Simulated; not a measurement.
# U2O4, r2SCAN: a self-consistent calculation at fixed positions

Program: an electronic-structure code (development build), plane waves with its own PAW datasets. The cell is a known structure type with other elements put in, at an estimated volume. It was generated, and needn't be a real material.

## Input

Lengths are in Å, energies in eV and positions fractional. Keys for the starting density, mixing and convergence are left out.

```yaml
crystal:
  lattice:
    - [2.77817694, 2.77817694, 0.0]
    - [-2.77817694, 2.77817694, 0.0]
    - [0.0, 0.0, 5.55635388]
  symmetry: { detect: false, time_reversal: true }
  atoms:
    - { symbol: U, position: [0.0, 0.0, 0.0], spin: 2.0 }
    - { symbol: U, position: [0.5, 0.5, 0.5], spin: 2.0 }
    - { symbol: O, position: [0.5, 0.0, 0.25] }
    - { symbol: O, position: [0.0, 0.5, 0.75] }
    - { symbol: O, position: [0.5, 0.0, 0.75] }
    - { symbol: O, position: [0.0, 0.5, 0.25] }
kpoints:
  mp_grid: { grid: [5, 5, 3], shift: [0.5, 0.5, 0.0] }
magnetization:
  spin_polarized: true
scf:
  occupations: { method: fermi_dirac, width: 0.0946 }
hamiltonian:
  pseudopotentials: { kind: paw }
  xc: r2scan
basis:
  ecutwfc: 500
```

## Result

- Free energy: -30483.9854 eV per cell, -5080.6642 eV per atom (its zero depends on the PAW datasets)
- Energy extrapolated to zero smearing: -30483.9622 eV per cell
- Valence electrons: 52
- k-points at the start of the run: 38
- Spin: collinear
- Total spin moment of the cell: about 4.0 μB

Electrons near each atom are the smooth valence density's integral over a sphere (radii in Å: U 1.40, O 0.95). The spheres may overlap, only waves up to 11 Å⁻¹ are summed, and the values aren't ionic charges. The spin moments are the program's own, from other spheres that don't overlap.

| Atom | Electrons | Spin moment, μB |
|---|---|---|
| U 1 | 10.82 | 1.76 |
| U 2 | 10.82 | 1.76 |
| O 3 | 5.74 | -0.03 |
| O 4 | 5.74 | -0.03 |
| O 5 | 5.74 | -0.03 |
| O 6 | 5.74 | -0.03 |

Long-wave Fourier components of the smooth valence density, as the integral over the cell of the density times exp(-iG·r), in electrons:

| h k l | d, Å | Re | Im |
|---|---|---|---|
| 0 1 1 | 3.208 | 12.2 | 0.00 |
| 0 1 -1 | 3.208 | 12.2 | 0.00 |
| 1 0 1 | 3.208 | 12.2 | 0.00 |
| 1 0 -1 | 3.208 | 12.2 | 0.00 |
| 0 0 2 | 2.778 | -7.72 | 0.00 |
| 1 1 0 | 2.778 | -7.75 | 0.00 |
| 1 -1 0 | 2.778 | -7.64 | 0.00 |
| 1 1 1 | 2.485 | 0.06 | 0.00 |
| 1 1 -1 | 2.485 | -0.06 | 0.00 |
| 0 1 2 | 2.268 | 0.05 | 0.00 |
| 0 1 -2 | 2.268 | -0.05 | 0.00 |
| 1 0 2 | 2.268 | 0.05 | 0.00 |
| 1 0 -2 | 2.268 | -0.05 | 0.00 |
| 0 2 0 | 1.964 | 15.8 | 0.00 |

This state isn't known to be the ground state. An open f shell has many self-consistent states, and a run often ends in a higher one.
